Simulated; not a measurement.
# Ho2B4P4, r2SCAN: a self-consistent calculation at fixed positions

Program: an electronic-structure code (development build), plane waves with its own PAW datasets. The cell is a known structure type with other elements put in, at an estimated volume. It was generated, and needn't be a real material.

## Input

Lengths are in Å, energies in eV and positions fractional. Keys for the starting density, mixing and convergence are left out.

```yaml
crystal:
  lattice:
    - [5.892887, 0.0, 0.0]
    - [0.0, 5.892887, 0.0]
    - [0.0, 0.0, 3.901194]
  atoms:
    - { symbol: Ho, position: [0.0, 0.0, 0.0] }
    - { symbol: Ho, position: [0.5, 0.5, 0.0] }
    - { symbol: B, position: [0.3626, 0.8626, 0.5] }
    - { symbol: B, position: [0.1374, 0.3626, 0.5] }
    - { symbol: B, position: [0.6374, 0.1374, 0.5] }
    - { symbol: B, position: [0.8626, 0.6374, 0.5] }
    - { symbol: P, position: [0.162, 0.662, 0.5] }
    - { symbol: P, position: [0.338, 0.162, 0.5] }
    - { symbol: P, position: [0.838, 0.338, 0.5] }
    - { symbol: P, position: [0.662, 0.838, 0.5] }
kpoints:
  mp_grid: { grid: [3, 3, 5], shift: [0.0, 0.0, 0.0] }
magnetization:
  spin_polarized: false
scf:
  occupations: { method: fermi_dirac }
  lower_state_search: standard
hamiltonian:
  pseudopotentials: { kind: paw }
  xc: r2scan
basis:
  ecutwfc: 500
```

## Result

- Free energy: -26317.7721 eV per cell, -2631.7772 eV per atom (its zero depends on the PAW datasets)
- Energy extrapolated to zero smearing: -26317.4318 eV per cell
- Valence electrons: 74
- k-points at the start of the run: 23 (the crystal's symmetry wasn't imposed)
- Spin: not polarised

Electrons near each atom are the smooth valence density's integral over a sphere (radii in Å: Ho 1.40, B 1.15, P 1.39). The spheres may overlap, only waves up to 11 Å⁻¹ are summed, and the values aren't ionic charges.

| Atom | Electrons |
|---|---|
| Ho 1 | 19.04 |
| Ho 2 | 19.04 |
| B 3 | 3.86 |
| B 4 | 3.86 |
| B 5 | 3.86 |
| B 6 | 3.86 |
| P 7 | 5.88 |
| P 8 | 5.88 |
| P 9 | 5.88 |
| P 10 | 5.88 |

Long-wave Fourier components of the smooth valence density, as its integral over the cell times exp(-iG·r), in electrons:

| h k l | d, Å | Re | Im |
|---|---|---|---|
| 1 1 0 | 4.167 | 25.7 | 0.00 |
| 1 -1 0 | 4.167 | 25.7 | 0.00 |
| 0 0 1 | 3.901 | 13.0 | 0.00 |
| 0 2 0 | 2.946 | 22.8 | 0.00 |
| 2 0 0 | 2.946 | 22.8 | 0.00 |
| 1 1 1 | 2.848 | 30.3 | 0.00 |
| 1 1 -1 | 2.848 | 30.2 | 0.00 |
| 1 -1 1 | 2.848 | 30.3 | 0.00 |
| 1 -1 -1 | 2.848 | 30.3 | 0.00 |
| 1 2 0 | 2.635 | -0.34 | 0.00 |
| 1 -2 0 | 2.635 | 0.34 | 0.00 |
| 2 1 0 | 2.635 | 0.34 | 0.00 |
| 2 -1 0 | 2.635 | -0.34 | 0.00 |
| 0 2 1 | 2.351 | 24.7 | 0.00 |

This state isn't known to be the ground state.
